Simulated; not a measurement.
# IrY, a composed functional: a self-consistent calculation at fixed positions

Program: an electronic-structure code (development build), plane waves with its own PAW datasets. The cell is a known structure type with other elements put in, at an estimated volume. It was generated, and needn't be a real material.

## Input

Lengths are in Å, energies in eV and positions fractional. Keys for the starting density, mixing and convergence are left out.

```yaml
crystal:
  lattice:
    - [3.333804, 0.0, 0.0]
    - [0.0, 3.333804, 0.0]
    - [0.0, 0.0, 3.333804]
  atoms:
    - { symbol: Ir, position: [0.0, 0.0, 0.0] }
    - { symbol: "Y", position: [0.5, 0.5, 0.5] }
kpoints:
  mp_grid: { grid: [5, 5, 5], shift: [0.0, 0.0, 0.0] }
magnetization:
  spin_polarized: false
scf:
  occupations: { method: gaussian, width: 0.0274 }
  lower_state_search: "off"
hamiltonian:
  pseudopotentials: { kind: paw }
  xc: { exchange: r2scan, correlation: pbesol }
basis:
  ecutwfc: 500
```

## Result

- Free energy: -15830.2819 eV per cell, -7915.1409 eV per atom (its zero depends on the PAW datasets)
- Energy extrapolated to zero smearing: -15830.2819 eV per cell
- Valence electrons: 28
- k-points at the start of the run: 10
- Spin: not polarised

Electrons near each atom are the smooth valence density's integral over a sphere (radii in Å: Ir 1.40, Y 1.40). The spheres may overlap, only waves up to 11 Å⁻¹ are summed, and the values aren't ionic charges.

| Atom | Electrons |
|---|---|
| Ir 1 | 16.12 |
| Y 2 | 9.14 |

Long-wave Fourier components of the smooth valence density, as its integral over the cell times exp(-iG·r), in electrons:

| h k l | d, Å | Re | Im |
|---|---|---|---|
| 0 0 1 | 3.334 | 5.15 | 0.00 |
| 0 1 0 | 3.334 | 5.15 | 0.00 |
| 1 0 0 | 3.334 | 5.15 | 0.00 |
| 0 1 1 | 2.357 | 11.3 | 0.00 |
| 0 1 -1 | 2.357 | 11.3 | 0.00 |
| 1 0 1 | 2.357 | 11.3 | 0.00 |
| 1 0 -1 | 2.357 | 11.3 | 0.00 |
| 1 1 0 | 2.357 | 11.3 | 0.00 |
| 1 -1 0 | 2.357 | 11.3 | 0.00 |
| 1 1 1 | 1.925 | 2.56 | 0.00 |
| 1 1 -1 | 1.925 | 2.56 | 0.00 |
| 1 -1 1 | 1.925 | 2.56 | 0.00 |
| 1 -1 -1 | 1.925 | 2.56 | 0.00 |
| 0 0 2 | 1.667 | 5.57 | 0.00 |

This state isn't known to be the ground state.
